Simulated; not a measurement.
# Re4Yb2Mg4, r2SCAN +U: a self-consistent calculation at fixed positions

Program: an electronic-structure code (development build), plane waves with its own PAW datasets. The cell is a known structure type with other elements put in, at an estimated volume. It was generated, and needn't be a real material.

## Input

Lengths are in Å, energies in eV and positions fractional. Keys for the starting density, mixing and convergence are left out.

```yaml
crystal:
  lattice:
    - [4.26971289, 0.0, 6.92336229]
    - [-2.13485695, 3.69768135, 0.0]
    - [4.26971289, 0.0, -6.92336229]
  atoms:
    - { symbol: Re, position: [0.455995, 0.3333, 0.210705] }
    - { symbol: Re, position: [0.955995, 0.3333, 0.710705] }
    - { symbol: Re, position: [0.044005, 0.6667, 0.289295] }
    - { symbol: Re, position: [0.544005, 0.6667, 0.789295] }
    - { symbol: Yb, position: [0.0, 0.0, 0.0] }
    - { symbol: Yb, position: [0.5, 0.0, 0.5] }
    - { symbol: Mg, position: [0.1492, 0.3333, 0.5175] }
    - { symbol: Mg, position: [0.6492, 0.3333, 0.0175] }
    - { symbol: Mg, position: [0.3508, 0.6667, 0.9825] }
    - { symbol: Mg, position: [0.8508, 0.6667, 0.4825] }
kpoints:
  mp_grid: { grid: [3, 5, 3], shift: [0.0, 0.0, 0.0] }
magnetization:
  spin_polarized: true
scf:
  occupations: { method: cold, width: 0.0213 }
hamiltonian:
  pseudopotentials: { kind: paw }
  xc: r2scan
  hubbard:
    projectors: all-electron-ortho-atomic
    sites: [{ species: Yb, l: f, u_eff: 2.64 }]
basis:
  ecutwfc: 500
```

## Result

- Free energy: -78824.8192 eV per cell, -7882.4819 eV per atom (its zero depends on the PAW datasets)
- Energy extrapolated to zero smearing: -78824.8190 eV per cell
- Valence electrons: 148
- k-points at the start of the run: 23
- Spin: collinear
- Total spin moment of the cell: about 9.6 μB

Electrons near each atom are the smooth valence density's integral over a sphere (radii in Å: Re 1.40, Yb 1.40, Mg 1.40). The spheres may overlap, only waves up to 11 Å⁻¹ are summed, and the values aren't ionic charges. The spin moments are the program's own, from other spheres that don't overlap.

| Atom | Electrons | Spin moment, μB |
|---|---|---|
| Re 1 | 13.56 | 1.84 |
| Re 2 | 13.56 | 1.84 |
| Re 3 | 13.56 | 1.84 |
| Re 4 | 13.56 | 1.84 |
| Yb 5 | 22.15 | 0.22 |
| Yb 6 | 22.15 | 0.22 |
| Mg 7 | 9.33 | -0.01 |
| Mg 8 | 9.33 | -0.01 |
| Mg 9 | 9.33 | -0.01 |
| Mg 10 | 9.33 | -0.01 |

Long-wave Fourier components of the smooth valence density, as its integral over the cell times exp(-iG·r), in electrons:

| h k l | d, Å | Re | Im |
|---|---|---|---|
| 1 0 -1 | 6.923 | 20.6 | 0.00 |
| 0 1 0 | 3.698 | 1.20 | 0.00 |
| 1 -1 1 | 3.698 | 1.17 | 0.00 |
| 1 0 1 | 3.698 | 1.21 | 0.00 |
| 2 0 -2 | 3.462 | -4.81 | 0.00 |
| 1 -1 -1 | 3.262 | 56.0 | 0.00 |
| 1 1 -1 | 3.262 | 31.7 | 0.00 |
| 0 1 -2 | 3.262 | 56.1 | 0.00 |
| 2 -1 0 | 3.262 | 31.7 | 0.00 |
| 0 0 2 | 3.262 | 31.7 | 0.00 |
| 2 0 0 | 3.262 | 56.1 | 0.00 |
| 2 1 -2 | 2.527 | 20.1 | 0.00 |
| 2 -1 -2 | 2.527 | 67.6 | 0.00 |
| 3 -1 -1 | 2.527 | 20.1 | 0.00 |

This state isn't known to be the ground state.
